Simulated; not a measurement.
# Mn2, PBE: a self-consistent calculation at fixed positions

Program: an electronic-structure code (development build), plane waves with its own PAW datasets. The cell is a known structure type with other elements put in, at an estimated volume. It was generated, and needn't be a real material.

## Input

Lengths are in Å, energies in eV and positions fractional. Keys for the starting density, mixing and convergence are left out.

```yaml
crystal:
  lattice:
    - [2.96467563, 0.0, 0.0]
    - [0.0, 2.96467563, 0.0]
    - [0.0, 0.0, 2.96467563]
  atoms:
    - { symbol: Mn, position: [0.0, 0.0, 0.0], spin: 2.97, spin_axis: [0.0, 0.0, 1.0] }
    - { symbol: Mn, position: [0.5, 0.5, 0.5], spin: 2.97, spin_axis: [0.86603, 0.0, -0.5] }
kpoints:
  mp_grid: { grid: [6, 6, 6], shift: [0.0, 0.0, 0.0] }
magnetization:
  noncollinear: true
  spin_orbit: false
scf:
  occupations: { method: fermi_dirac }
hamiltonian:
  pseudopotentials: { kind: paw }
  xc: pbe
basis:
  ecutwfc: 420
```

## Result

The moments were held by a constraint that the input above leaves out: spin_locking {"lock_directions": true}.

- Free energy: -7797.3022 eV per cell, -3898.6511 eV per atom (its zero depends on the PAW datasets)
- Energy extrapolated to zero smearing: -7797.2347 eV per cell
- Valence electrons: 30
- k-points at the start of the run: 20
- Spin: spinor wavefunctions
- Total spin moment of the cell: about (2.2, 0.0, 1.3) μB

Electrons near each atom are the smooth valence density's integral over a sphere (radii in Å: Mn 1.40). The spheres may overlap, only waves up to 11 Å⁻¹ are summed, and the values aren't ionic charges. The spin moments are the program's own, under a smooth weight round each atom that overlaps its neighbours', so an atom can show some of a neighbour's spin and they needn't add up to the total.

| Atom | Electrons | Spin moment (x, y, z), μB |
|---|---|---|
| Mn 1 | 14.64 | 0.03, 0.00, 2.36 |
| Mn 2 | 14.64 | 2.06, 0.00, -1.15 |

Long-wave Fourier components of the smooth valence density, as its integral over the cell times exp(-iG·r), in electrons:

| h k l | d, Å | Re | Im |
|---|---|---|---|
| 0 1 1 | 2.096 | 15.6 | 0.00 |
| 0 1 -1 | 2.096 | 15.6 | 0.00 |
| 1 0 1 | 2.096 | 15.6 | 0.00 |
| 1 0 -1 | 2.096 | 15.6 | 0.00 |
| 1 1 0 | 2.096 | 15.6 | 0.00 |
| 1 -1 0 | 2.096 | 15.6 | 0.00 |
| 0 0 2 | 1.482 | 10.2 | 0.00 |
| 0 2 0 | 1.482 | 10.2 | 0.00 |
| 2 0 0 | 1.482 | 10.2 | 0.00 |
| 1 1 2 | 1.210 | 6.95 | 0.00 |
| 1 1 -2 | 1.210 | 6.95 | 0.00 |
| 1 2 1 | 1.210 | 6.95 | 0.00 |
| 1 2 -1 | 1.210 | 6.95 | 0.00 |
| 1 -2 1 | 1.210 | 6.95 | 0.00 |
